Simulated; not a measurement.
# Pd2Ni2Lu, HSE06: a self-consistent calculation at fixed positions

Program: an electronic-structure code (development build), plane waves with its own PAW datasets. The cell is a known structure type with other elements put in, then strained and with its atoms displaced. It was generated, and needn't be a real material.

## Input

Lengths are in Å, energies in eV and positions fractional. Keys for the starting density, mixing and convergence are left out.

```yaml
crystal:
  lattice:
    - [-0.008269, 3.959346, -0.017758]
    - [3.956203, -0.008269, -0.019833]
    - [1.998079, 1.997128, -4.842757]
  atoms:
    - { symbol: Pd, position: [0.353962, 0.358472, 0.257507] }
    - { symbol: Pd, position: [0.611809, 0.601151, 0.770345] }
    - { symbol: Ni, position: [0.746358, 0.255523, 0.512325] }
    - { symbol: Ni, position: [0.265073, 0.77634, 0.498705] }
    - { symbol: Lu, position: [0.980068, 0.980043, 0.027975] }
kpoints:
  mp_grid: { grid: [3, 3, 3], shift: [0, 0, 0] }
magnetization:
  spin_polarized: false
scf:
  occupations: { method: fermi_dirac }
hamiltonian:
  pseudopotentials: { kind: paw }
  xc: hse06
basis:
  ecutwfc: 420
```

## Result

The hybrid ran on the mesh above. Its free energy and density were then corrected to a 5×5×4 mesh, by adding the change that a PBE run showed between the two meshes.

- Free energy: -40357.9581 eV per cell, -8071.5916 eV per atom (its zero depends on the PAW datasets)
- Valence electrons: 97
- k-points at the start of the run: 14
- Spin: not polarised

Electrons near each atom are the smooth valence density's integral over a sphere (radii in Å: Pd 1.40, Ni 1.38, Lu 1.40). The spheres may overlap, only waves up to 11 Å⁻¹ are summed, and the values aren't ionic charges.

| Atom | Electrons |
|---|---|
| Pd 1 | 17.93 |
| Pd 2 | 17.79 |
| Ni 3 | 18.13 |
| Ni 4 | 18.16 |
| Lu 5 | 22.75 |

Long-wave Fourier components of the smooth valence density, as its integral over the cell times exp(-iG·r), in electrons:

| h k l | d, Å | Re | Im |
|---|---|---|---|
| 0 0 1 | 4.824 | -10.1 | -2.68 |
| 1 0 1 | 3.674 | -0.66 | -1.41 |
| 0 1 1 | 3.673 | -0.92 | -1.64 |
| 1 0 0 | 3.651 | -1.24 | 0.47 |
| 0 1 0 | 3.647 | 1.59 | -0.25 |
| 1 -1 0 | 2.804 | 12.0 | -2.13 |
| 1 1 1 | 2.792 | 12.1 | 8.93 |
| 0 1 2 | 2.508 | 27.5 | -3.99 |
| 1 0 2 | 2.507 | 27.9 | -4.35 |
| 1 0 -1 | 2.485 | 30.3 | 7.12 |
| 0 1 -1 | 2.483 | 24.4 | 7.40 |
| 1 1 2 | 2.431 | 40.2 | -6.35 |
| 1 -1 -1 | 2.425 | 38.7 | 4.97 |
| 1 -1 1 | 2.424 | 40.5 | -2.05 |

This state isn't known to be the ground state.
